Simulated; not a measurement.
# CuO2Ca2Cl2, PBE +U: a self-consistent calculation at fixed positions

Program: an electronic-structure code (development build), plane waves with its own PAW datasets. The cell is strained, with displaced atoms. It was generated, and needn't be a real material.

## Input

Lengths are in Å, energies in eV and positions fractional. Keys for the starting density, mixing and convergence are left out.

```yaml
crystal:
  lattice:
    - [0.011768, 3.936235, -0.040186]
    - [3.869087, 0.011768, 0.005711]
    - [1.929366, 2.051832, -7.573543]
  atoms:
    - { symbol: Cu, position: [0.999797, 0.007858, 0.995692], spin: 1.0 }
    - { symbol: O, position: [0.491214, 0.991447, 0.012451] }
    - { symbol: O, position: [0.053134, 0.505173, 0.010961] }
    - { symbol: Ca, position: [0.368432, 0.343427, 0.221395] }
    - { symbol: Ca, position: [0.603672, 0.545606, 0.763059] }
    - { symbol: Cl, position: [0.180838, 0.236616, 0.619784] }
    - { symbol: Cl, position: [0.803751, 0.810639, 0.383823] }
kpoints:
  mp_grid: { grid: [5, 5, 3], shift: [0.0, 0.0, 0.0] }
magnetization:
  spin_polarized: true
scf:
  occupations: { method: tetrahedron }
hamiltonian:
  pseudopotentials: { kind: paw }
  xc: pbe
  hubbard:
    projectors: all-electron-ortho-atomic
    sites: [{ species: Cu, l: d, u: 7.67, j: 0.67 }]
    double_counting: amf
basis:
  ecutwfc: 420
```

## Result

- Free energy: -13562.2555 eV per cell, -1937.4651 eV per atom (its zero depends on the PAW datasets)
- Valence electrons: 65
- k-points at the start of the run: 38
- Spin: collinear
- Total spin moment of the cell: about 1.0 μB

Electrons near each atom are the smooth valence density's integral over a sphere (radii in Å: Cu 1.40, O 0.95, Ca 1.40, Cl 1.28). The spheres may overlap, only waves up to 11 Å⁻¹ are summed, and the values aren't ionic charges. The spin moments are the program's own, from other spheres that don't overlap.

| Atom | Electrons | Spin moment, μB |
|---|---|---|
| Cu 1 | 18.93 | 0.83 |
| O 2 | 5.69 | 0.07 |
| O 3 | 5.69 | 0.07 |
| Ca 4 | 8.48 | 0.00 |
| Ca 5 | 8.44 | 0.00 |
| Cl 6 | 6.29 | 0.00 |
| Cl 7 | 6.27 | 0.00 |

Eigenvalues of the Hubbard occupation matrices (spin up; spin down):

- Cu 1 3d: 0.98 0.99 0.99 1.00 1.00; 0.20 0.98 1.00 1.00 1.00

Long-wave Fourier components of the smooth valence density, as its integral over the cell times exp(-iG·r), in electrons:

| h k l | d, Å | Re | Im |
|---|---|---|---|
| 0 0 1 | 7.555 | 22.6 | -0.20 |
| 1 0 1 | 3.828 | 8.42 | -2.73 |
| 1 0 0 | 3.790 | 9.10 | -2.65 |
| 0 0 2 | 3.777 | 13.9 | -1.91 |
| 0 1 0 | 3.751 | 7.67 | -4.32 |
| 0 1 1 | 3.745 | 11.6 | -4.27 |
| 1 0 2 | 3.132 | 13.5 | 0.20 |
| 0 1 -1 | 3.073 | 13.6 | 1.79 |
| 1 0 -1 | 3.071 | 14.2 | -2.39 |
| 0 1 2 | 3.064 | 14.1 | 4.74 |
| 1 1 1 | 2.768 | 21.1 | 5.62 |
| 1 -1 0 | 2.751 | 21.5 | 0.51 |
| 1 1 2 | 2.609 | 2.68 | 3.09 |
| 1 -1 1 | 2.599 | 3.18 | 1.52 |

This state isn't known to be the ground state.
